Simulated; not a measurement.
# Ag2InSc, a composed functional: a self-consistent calculation at fixed positions

Program: an electronic-structure code (development build), plane waves with its own PAW datasets. The cell is a known structure type with other elements put in, at an estimated volume. It was generated, and needn't be a real material.

## Input

Lengths are in Å, energies in eV and positions fractional. Keys for the starting density, mixing and convergence are left out.

```yaml
crystal:
  lattice:
    - [0.0, 3.352961, 3.352961]
    - [3.352961, 0.0, 3.352961]
    - [3.352961, 3.352961, 0.0]
  atoms:
    - { symbol: Ag, position: [0.25, 0.25, 0.25] }
    - { symbol: Ag, position: [0.75, 0.75, 0.75] }
    - { symbol: In, position: [0.0, 0.0, 0.0] }
    - { symbol: Sc, position: [0.5, 0.5, 0.5] }
kpoints:
  mp_grid: { grid: [3, 3, 3], shift: [0, 0, 0] }
magnetization:
  spin_polarized: false
scf:
  occupations: { method: fermi_dirac, width: 0.0867 }
hamiltonian:
  pseudopotentials: { kind: paw }
  xc: { preset: r2scan0, exx: 0.315 }
basis:
  ecutwfc: 500
```

## Result

The hybrid ran on the mesh above. Its free energy and density were then corrected to a 5×5×5 mesh, by adding the change that an r2SCAN run showed between the two meshes.

- Free energy: -22959.0455 eV per cell, -5739.7614 eV per atom (its zero depends on the PAW datasets)
- Valence electrons: 62
- k-points at the start of the run: 4
- Spin: not polarised

Electrons near each atom are the smooth valence density's integral over a sphere (radii in Å: Ag 1.40, In 1.40, Sc 1.40). The spheres may overlap, only waves up to 11 Å⁻¹ are summed, and the values aren't ionic charges.

| Atom | Electrons |
|---|---|
| Ag 1 | 18.24 |
| Ag 2 | 18.24 |
| In 3 | 11.55 |
| Sc 4 | 9.36 |

Long-wave Fourier components of the smooth valence density, as its integral over the cell times exp(-iG·r), in electrons:

| h k l | d, Å | Re | Im |
|---|---|---|---|
| 0 0 1 | 3.872 | 1.69 | 0.00 |
| 0 1 0 | 3.872 | 1.69 | 0.00 |
| 1 0 0 | 3.872 | 1.69 | 0.00 |
| 1 1 1 | 3.872 | 1.69 | 0.00 |
| 0 1 1 | 3.353 | -12.2 | 0.00 |
| 1 0 1 | 3.353 | -12.2 | 0.00 |
| 1 1 0 | 3.353 | -12.2 | 0.00 |
| 1 2 1 | 2.371 | 31.3 | 0.00 |
| 2 1 1 | 2.371 | 31.3 | 0.00 |
| 0 1 -1 | 2.371 | 31.3 | 0.00 |
| 1 0 -1 | 2.371 | 31.3 | 0.00 |
| 1 1 2 | 2.371 | 31.3 | 0.00 |
| 1 -1 0 | 2.371 | 31.3 | 0.00 |
| 0 1 2 | 2.022 | 0.70 | 0.00 |

This state isn't known to be the ground state.
